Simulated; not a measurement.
# CsRe, r2SCAN: a self-consistent calculation at fixed positions

Program: an electronic-structure code (development build), plane waves with its own PAW datasets. The cell is a known structure type with other elements put in, at an estimated volume. It was generated, and needn't be a real material.

## Input

Lengths are in Å, energies in eV and positions fractional. Keys for the starting density, mixing and convergence are left out.

```yaml
crystal:
  lattice:
    - [0.0, 3.256748, 3.256748]
    - [3.256748, 0.0, 3.256748]
    - [3.256748, 3.256748, 0.0]
  atoms:
    - { symbol: Cs, position: [0.0, 0.0, 0.0] }
    - { symbol: Re, position: [0.5, 0.5, 0.5] }
kpoints:
  mp_grid: { grid: [5, 5, 5], shift: [0.0, 0.0, 0.0] }
magnetization:
  spin_polarized: false
scf:
  occupations: { method: fermi_dirac }
  lower_state_search: "off"
hamiltonian:
  pseudopotentials: { kind: paw }
  xc: r2scan
basis:
  ecutwfc: 500
```

## Result

- Free energy: -16558.5012 eV per cell, -8279.2506 eV per atom (its zero depends on the PAW datasets)
- Energy extrapolated to zero smearing: -16558.3838 eV per cell
- Valence electrons: 24
- k-points at the start of the run: 10
- Spin: not polarised

Electrons near each atom are the smooth valence density's integral over a sphere (radii in Å: Cs 1.40, Re 1.40). The spheres may overlap, only waves up to 11 Å⁻¹ are summed, and the values aren't ionic charges.

| Atom | Electrons |
|---|---|
| Cs 1 | 6.72 |
| Re 2 | 13.25 |

Long-wave Fourier components of the smooth valence density, as its integral over the cell times exp(-iG·r), in electrons:

| h k l | d, Å | Re | Im |
|---|---|---|---|
| 0 1 0 | 3.761 | -5.80 | 0.00 |
| 1 0 0 | 3.761 | -5.80 | 0.00 |
| 0 0 1 | 3.761 | -5.80 | 0.00 |
| 1 1 1 | 3.761 | -5.80 | 0.00 |
| 1 1 0 | 3.257 | 12.3 | 0.00 |
| 0 1 1 | 3.257 | 12.3 | 0.00 |
| 1 0 1 | 3.257 | 12.3 | 0.00 |
| 1 -1 0 | 2.303 | 7.23 | 0.00 |
| 1 2 1 | 2.303 | 7.23 | 0.00 |
| 2 1 1 | 2.303 | 7.23 | 0.00 |
| 0 1 -1 | 2.303 | 7.23 | 0.00 |
| 1 0 -1 | 2.303 | 7.23 | 0.00 |
| 1 1 2 | 2.303 | 7.23 | 0.00 |
| 0 2 1 | 1.964 | -3.91 | 0.00 |

This state isn't known to be the ground state.
